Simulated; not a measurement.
# Li2GeVO6, PBE: a self-consistent calculation at fixed positions

Program: an electronic-structure code (development build), plane waves with its own PAW datasets. The cell is a known structure type with other elements put in, then strained and with its atoms displaced. It was generated, and needn't be a real material.

## Input

Lengths are in Å, energies in eV and positions fractional. Keys for the starting density, mixing and convergence are left out.

```yaml
crystal:
  lattice:
    - [2.339161, 4.052241, -0.019331]
    - [-2.351492, 4.05936, 0.017509]
    - [-0.031124, -2.704873, 4.450966]
  atoms:
    - { symbol: Li, position: [0.307133, 0.296641, 0.915096] }
    - { symbol: Li, position: [0.030259, 0.00629, 0.088069] }
    - { symbol: Ge, position: [0.498147, 0.558448, 0.533826] }
    - { symbol: V, position: [0.848381, 0.818695, 0.485369] }
    - { symbol: O, position: [0.904785, 0.628403, 0.740934] }
    - { symbol: O, position: [0.281489, 0.866689, 0.772431] }
    - { symbol: O, position: [0.570236, 0.237546, 0.6869] }
    - { symbol: O, position: [0.089152, 0.452692, 0.238282] }
    - { symbol: O, position: [0.753987, 0.09321, 0.29497] }
    - { symbol: O, position: [0.455071, 0.701749, 0.303277] }
kpoints:
  mp_grid: { grid: [5, 5, 4], shift: [0.0, 0.5, 0.5] }
magnetization:
  spin_polarized: false
scf:
  occupations: { method: fermi_dirac }
  lower_state_search: "off"
hamiltonian:
  pseudopotentials: { kind: paw }
  xc: pbe
basis:
  ecutwfc: 420
```

## Result

- Free energy: -11020.7505 eV per cell, -1102.0751 eV per atom (its zero depends on the PAW datasets)
- Energy extrapolated to zero smearing: -11020.6534 eV per cell
- Valence electrons: 69
- k-points at the start of the run: 50
- Spin: not polarised

Electrons near each atom are the smooth valence density's integral over a sphere (radii in Å: Li 1.40, Ge 1.40, V 1.40, O 0.95). The spheres may overlap, only waves up to 11 Å⁻¹ are summed, and the values aren't ionic charges.

| Atom | Electrons |
|---|---|
| Li 1 | 4.06 |
| Li 2 | 3.95 |
| Ge 3 | 16.65 |
| V 4 | 14.68 |
| O 5 | 5.84 |
| O 6 | 5.88 |
| O 7 | 5.74 |
| O 8 | 5.71 |
| O 9 | 5.76 |
| O 10 | 6.08 |

Long-wave Fourier components of the smooth valence density, as its integral over the cell times exp(-iG·r), in electrons:

| h k l | d, Å | Re | Im |
|---|---|---|---|
| 0 0 1 | 4.450 | -21.6 | 1.49 |
| 0 1 0 | 3.904 | -6.39 | 13.4 |
| 1 1 -1 | 3.881 | -7.41 | -5.69 |
| 1 0 0 | 3.865 | -5.71 | 6.14 |
| 1 0 -1 | 3.487 | 6.67 | -7.03 |
| 1 1 0 | 3.465 | 6.14 | 7.72 |
| 0 1 -1 | 3.452 | 7.59 | -10.7 |
| 0 1 1 | 2.597 | 4.55 | -11.4 |
| 1 1 -2 | 2.578 | 4.23 | 5.71 |
| 1 0 1 | 2.559 | 9.81 | -13.7 |
| 1 2 -1 | 2.346 | 6.02 | -3.93 |
| 1 -1 0 | 2.345 | 7.62 | 2.34 |
| 2 1 -1 | 2.339 | 7.97 | -1.26 |
| 1 0 -2 | 2.244 | -4.34 | 2.85 |

This state isn't known to be the ground state.
